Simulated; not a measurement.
# Cd2Ge2Li4S8, a composed functional: a self-consistent calculation at fixed positions

Program: an electronic-structure code (development build), plane waves with its own PAW datasets. The cell matches entry 4302973 of the Crystallography Open Database, at 1.034 times its volume per atom.

## Input

Lengths are in Å, energies in eV and positions fractional. Keys for the starting density, mixing and convergence are left out.

```yaml
crystal:
  lattice:
    - [7.823185, 0.0, 0.0]
    - [0.0, 6.925744, 0.0]
    - [0.0, 0.0, 6.439412]
  atoms:
    - { symbol: Cd, position: [0.0, 0.85255, 0.37172] }
    - { symbol: Cd, position: [0.5, 0.14745, 0.87172] }
    - { symbol: Ge, position: [0.5, 0.82613, 0.37507] }
    - { symbol: Ge, position: [0.0, 0.17387, 0.87507] }
    - { symbol: Li, position: [0.7546, 0.6689, 0.877] }
    - { symbol: Li, position: [0.7454, 0.3311, 0.377] }
    - { symbol: Li, position: [0.2454, 0.6689, 0.877] }
    - { symbol: Li, position: [0.2546, 0.3311, 0.377] }
    - { symbol: S, position: [0.0, 0.86589, 0.77174] }
    - { symbol: S, position: [0.5, 0.13411, 0.27174] }
    - { symbol: S, position: [0.72929, 0.66872, 0.25376] }
    - { symbol: S, position: [0.77071, 0.33128, 0.75376] }
    - { symbol: S, position: [0.27071, 0.66872, 0.25376] }
    - { symbol: S, position: [0.22929, 0.33128, 0.75376] }
    - { symbol: S, position: [0.5, 0.80719, 0.72108] }
    - { symbol: S, position: [0.0, 0.19281, 0.22108] }
kpoints:
  mp_grid: { grid: [3, 3, 3], shift: [0.5, 0.0, 0.5] }
magnetization:
  spin_polarized: false
scf:
  occupations: { method: fermi_dirac }
  lower_state_search: "off"
hamiltonian:
  pseudopotentials: { kind: paw }
  xc: { exchange: rpbe, correlation: lyp }
basis:
  ecutwfc: 420
```

## Result

- Free energy: -33210.3267 eV per cell, -2075.6454 eV per atom (its zero depends on the PAW datasets)
- Energy extrapolated to zero smearing: -33210.3267 eV per cell
- Valence electrons: 128
- k-points at the start of the run: 8
- Spin: not polarised

Electrons near each atom are the smooth valence density's integral over a sphere (radii in Å: Cd 1.40, Ge 1.40, Li 1.40, S 1.32). The spheres may overlap, only waves up to 11 Å⁻¹ are summed, and the values aren't ionic charges.

| Atom | Electrons |
|---|---|
| Cd 1 | 18.69 |
| Cd 2 | 18.69 |
| Ge 3 | 13.29 |
| Ge 4 | 13.29 |
| Li 5 | 2.83 |
| Li 6 | 2.83 |
| Li 7 | 2.83 |
| Li 8 | 2.83 |
| S 9 | 5.42 |
| S 10 | 5.42 |
| S 11 | 5.41 |
| S 12 | 5.41 |
| S 13 | 5.41 |
| S 14 | 5.41 |
| S 15 | 5.44 |
| S 16 | 5.44 |

Long-wave Fourier components of the smooth valence density, as its integral over the cell times exp(-iG·r), in electrons:

| h k l | d, Å | Re | Im |
|---|---|---|---|
| 0 1 0 | 6.926 | 29.0 | 0.00 |
| 1 1 0 | 5.186 | 0.00 | 2.59 |
| 1 -1 0 | 5.186 | 0.00 | -2.59 |
| 1 0 1 | 4.972 | -3.67 | -5.18 |
| 1 0 -1 | 4.972 | -3.67 | 5.18 |
| 0 1 1 | 4.716 | 28.8 | -28.2 |
| 0 1 -1 | 4.716 | -28.8 | -28.2 |
| 1 1 1 | 4.039 | -4.79 | -5.15 |
| 1 1 -1 | 4.039 | -4.79 | 5.15 |
| 1 -1 1 | 4.039 | -4.79 | -5.15 |
| 1 -1 -1 | 4.039 | -4.79 | 5.15 |
| 2 0 0 | 3.912 | 44.3 | 0.00 |
| 0 2 0 | 3.463 | -36.9 | 0.00 |
| 2 1 0 | 3.406 | 43.4 | 0.00 |

This state isn't known to be the ground state.
